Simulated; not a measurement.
# Sb2ZrH2O6, r2SCAN: a self-consistent calculation at fixed positions

Program: an electronic-structure code (development build), plane waves with its own PAW datasets. The cell is a known structure type with other elements put in, at an estimated volume, with no exact symmetry. It was generated, and needn't be a real material.

## Input

Lengths are in Å, energies in eV and positions fractional. Keys for the starting density, mixing and convergence are left out.

```yaml
crystal:
  lattice:
    - [5.76608618, -0.02038048, 0.07371092]
    - [-2.90069263, 4.93316364, -0.14619259]
    - [0.07590149, -0.1300036, 5.8136296]
  atoms:
    - { symbol: Sb, position: [0.339755, 0.683586, 0.273688] }
    - { symbol: Sb, position: [0.679281, 0.376787, 0.722663] }
    - { symbol: Zr, position: [0.996088, 0.996741, 0.998729] }
    - { symbol: H, position: [0.313578, 0.681348, 0.544259] }
    - { symbol: H, position: [0.656158, 0.298523, 0.45384] }
    - { symbol: O, position: [0.159203, 0.809669, 0.226449] }
    - { symbol: O, position: [0.175256, 0.361309, 0.237623] }
    - { symbol: O, position: [0.600007, 0.804729, 0.215673] }
    - { symbol: O, position: [0.82916, 0.158961, 0.781212] }
    - { symbol: O, position: [0.840386, 0.672334, 0.771697] }
    - { symbol: O, position: [0.346831, 0.191586, 0.800275] }
kpoints:
  mp_grid: { grid: [4, 4, 3], shift: [0.5, 0.5, 0.5] }
magnetization:
  spin_polarized: false
scf:
  occupations: { method: gaussian, width: 0.2003 }
  lower_state_search: "off"
hamiltonian:
  pseudopotentials: { kind: paw }
  xc: r2scan
basis:
  ecutwfc: 500
```

## Result

- Free energy: -20613.6811 eV per cell, -1873.9710 eV per atom (its zero depends on the PAW datasets)
- Energy extrapolated to zero smearing: -20613.6811 eV per cell
- Valence electrons: 80
- k-points at the start of the run: 24
- Spin: not polarised

Electrons near each atom are the smooth valence density's integral over a sphere (radii in Å: Sb 1.40, Zr 1.40, H 0.66, O 0.95). The spheres may overlap, only waves up to 11 Å⁻¹ are summed, and the values aren't ionic charges.

| Atom | Electrons |
|---|---|
| Sb 1 | 18.45 |
| Sb 2 | 15.93 |
| Zr 3 | 9.94 |
| H 4 | 0.80 |
| H 5 | 0.75 |
| O 6 | 6.11 |
| O 7 | 6.10 |
| O 8 | 6.80 |
| O 9 | 5.76 |
| O 10 | 6.37 |
| O 11 | 5.94 |

Long-wave Fourier components of the smooth valence density, as its integral over the cell times exp(-iG·r), in electrons:

| h k l | d, Å | Re | Im |
|---|---|---|---|
| 0 0 1 | 5.808 | 9.51 | -0.32 |
| 1 -1 0 | 4.987 | 0.80 | 0.24 |
| 1 0 0 | 4.960 | 0.07 | -0.75 |
| 0 1 0 | 4.919 | -2.25 | 3.79 |
| 1 -1 1 | 3.870 | 37.9 | 4.96 |
| 0 1 -1 | 3.839 | -15.0 | 0.84 |
| 1 0 -1 | 3.772 | 36.8 | -2.64 |
| 1 0 1 | 3.771 | -18.7 | 2.29 |
| 1 -1 -1 | 3.703 | -16.4 | -4.49 |
| 0 1 1 | 3.674 | 35.9 | -1.43 |
| 0 0 2 | 2.904 | -34.3 | 1.32 |
| 2 -1 0 | 2.882 | 15.7 | -0.90 |
| 1 -2 0 | 2.858 | 13.9 | 6.39 |
| 1 1 0 | 2.843 | 14.8 | -2.54 |

This state isn't known to be the ground state.
